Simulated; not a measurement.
# Na4Ag2Sb2, PBE: a self-consistent calculation at fixed positions

Program: an electronic-structure code (development build), plane waves with its own PAW datasets. The cell matches entry 7209348 of the Crystallography Open Database, at 1.023 times its volume per atom.

## Input

Lengths are in Å, energies in eV and positions fractional. Keys for the starting density, mixing and convergence are left out.

```yaml
crystal:
  lattice:
    - [4.682012, 3.982129, 0.0]
    - [4.682012, -3.982129, 0.0]
    - [0.0, 0.0, -5.817748]
  atoms:
    - { symbol: Na, position: [0.6752, 0.9706, 0.75] }
    - { symbol: Na, position: [0.3248, 0.0294, 0.25] }
    - { symbol: Na, position: [0.9706, 0.6752, 0.25] }
    - { symbol: Na, position: [0.0294, 0.3248, 0.75] }
    - { symbol: Ag, position: [0.5, 0.5, 0.0] }
    - { symbol: Ag, position: [0.5, 0.5, 0.5] }
    - { symbol: Sb, position: [0.2127, 0.7873, 0.75] }
    - { symbol: Sb, position: [0.7873, 0.2127, 0.25] }
kpoints:
  mp_grid: { grid: [3, 3, 3], shift: [0.5, 0.5, 0.0] }
magnetization:
  spin_polarized: false
scf:
  occupations: { method: fermi_dirac }
  lower_state_search: "off"
hamiltonian:
  pseudopotentials: { kind: paw }
  xc: pbe
basis:
  ecutwfc: 420
```

## Result

- Free energy: -34098.6603 eV per cell, -4262.3325 eV per atom (its zero depends on the PAW datasets)
- Energy extrapolated to zero smearing: -34098.6581 eV per cell
- Valence electrons: 104
- k-points at the start of the run: 8
- Spin: not polarised

Electrons near each atom are the smooth valence density's integral over a sphere (radii in Å: Na 1.40, Ag 1.40, Sb 1.40). The spheres may overlap, only waves up to 11 Å⁻¹ are summed, and the values aren't ionic charges.

| Atom | Electrons |
|---|---|
| Na 1 | 8.22 |
| Na 2 | 8.22 |
| Na 3 | 8.22 |
| Na 4 | 8.22 |
| Ag 5 | 18.07 |
| Ag 6 | 18.07 |
| Sb 7 | 13.17 |
| Sb 8 | 13.17 |

Long-wave Fourier components of the smooth valence density, as its integral over the cell times exp(-iG·r), in electrons:

| h k l | d, Å | Re | Im |
|---|---|---|---|
| 0 1 0 | 6.067 | -19.4 | 0.00 |
| 1 0 0 | 6.067 | -19.4 | 0.00 |
| 1 1 0 | 4.682 | 36.8 | 0.00 |
| 0 1 1 | 4.199 | -11.4 | 0.00 |
| 0 1 -1 | 4.199 | 11.4 | 0.00 |
| 1 0 1 | 4.199 | 11.4 | 0.00 |
| 1 0 -1 | 4.199 | -11.4 | 0.00 |
| 1 -1 0 | 3.982 | 1.94 | 0.00 |
| 1 -1 1 | 3.286 | -17.7 | 0.00 |
| 1 -1 -1 | 3.286 | 17.7 | 0.00 |
| 0 2 0 | 3.033 | 14.1 | 0.00 |
| 2 0 0 | 3.033 | 14.1 | 0.00 |
| 0 0 2 | 2.909 | -18.8 | 0.00 |
| 1 2 0 | 2.906 | -36.1 | 0.00 |

This state isn't known to be the ground state.
